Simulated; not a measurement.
# Tl2Ti2P2S10, BLYP: a self-consistent calculation at fixed positions

Program: an electronic-structure code (development build), plane waves with its own PAW datasets. The cell is strained, with displaced atoms. It was generated, and needn't be a real material.

## Input

Lengths are in Å, energies in eV and positions fractional. Keys for the starting density, mixing and convergence are left out.

```yaml
crystal:
  lattice:
    - [6.179474, -0.060114, 0.005634]
    - [-0.30268, 7.04627, -0.010837]
    - [-1.154776, -2.566391, 8.47709]
  atoms:
    - { symbol: Tl, position: [0.274319, 0.328695, 0.534372] }
    - { symbol: Tl, position: [0.703817, 0.691438, 0.477492] }
    - { symbol: Ti, position: [0.506093, 0.283093, 0.987981] }
    - { symbol: Ti, position: [0.513328, 0.708669, 0.979966] }
    - { symbol: P, position: [0.702626, 0.11521, 0.27588] }
    - { symbol: P, position: [0.304451, 0.927449, 0.732905] }
    - { symbol: S, position: [0.372459, 0.078272, 0.170922] }
    - { symbol: S, position: [0.592684, 0.936638, 0.811556] }
    - { symbol: S, position: [0.359858, 0.537776, 0.123692] }
    - { symbol: S, position: [0.688635, 0.447979, 0.873442] }
    - { symbol: S, position: [0.832584, 0.314995, 0.155273] }
    - { symbol: S, position: [0.148105, 0.653058, 0.794249] }
    - { symbol: S, position: [0.204426, 0.168788, 0.828183] }
    - { symbol: S, position: [0.823055, 0.830296, 0.130429] }
    - { symbol: S, position: [0.772224, 0.192982, 0.517889] }
    - { symbol: S, position: [0.221897, 0.784077, 0.490649] }
kpoints:
  mp_grid: { grid: [3, 3, 2], shift: [0.0, 0.5, 0.5] }
magnetization:
  spin_polarized: false
scf:
  occupations: { method: fermi_dirac }
  lower_state_search: "off"
hamiltonian:
  pseudopotentials: { kind: paw }
  xc: blyp
basis:
  ecutwfc: 420
```

## Result

- Free energy: -38548.7658 eV per cell, -2409.2979 eV per atom (its zero depends on the PAW datasets)
- Energy extrapolated to zero smearing: -38548.7578 eV per cell
- Valence electrons: 120
- k-points at the start of the run: 9
- Spin: not polarised

Electrons near each atom are the smooth valence density's integral over a sphere (radii in Å: Tl 1.40, Ti 1.40, P 1.39, S 1.32). The spheres may overlap, only waves up to 11 Å⁻¹ are summed, and the values aren't ionic charges.

| Atom | Electrons |
|---|---|
| Tl 1 | 11.17 |
| Tl 2 | 11.14 |
| Ti 3 | 11.76 |
| Ti 4 | 11.35 |
| P 5 | 5.08 |
| P 6 | 6.06 |
| S 7 | 5.39 |
| S 8 | 5.82 |
| S 9 | 5.48 |
| S 10 | 5.54 |
| S 11 | 5.40 |
| S 12 | 5.26 |
| S 13 | 5.86 |
| S 14 | 5.40 |
| S 15 | 5.35 |
| S 16 | 5.35 |

Long-wave Fourier components of the smooth valence density, as its integral over the cell times exp(-iG·r), in electrons:

| h k l | d, Å | Re | Im |
|---|---|---|---|
| 0 0 1 | 8.474 | 9.90 | 5.19 |
| 0 1 0 | 6.735 | -5.48 | -1.46 |
| 0 1 -1 | 6.235 | 1.39 | -1.43 |
| 1 0 0 | 6.104 | -29.7 | 0.82 |
| 1 0 -1 | 5.338 | -30.9 | 4.60 |
| 1 -1 0 | 4.747 | 9.36 | 0.36 |
| 0 1 1 | 4.652 | -3.68 | -2.46 |
| 1 0 1 | 4.641 | -6.56 | 1.41 |
| 1 1 -1 | 4.411 | 5.34 | 1.84 |
| 1 1 0 | 4.328 | -4.54 | 0.27 |
| 1 -1 1 | 4.314 | -1.41 | -5.10 |
| 0 0 2 | 4.237 | 25.0 | -0.68 |
| 0 1 -2 | 4.179 | -10.3 | 1.82 |
| 1 -1 -1 | 3.988 | -5.75 | -2.88 |

This state isn't known to be the ground state.
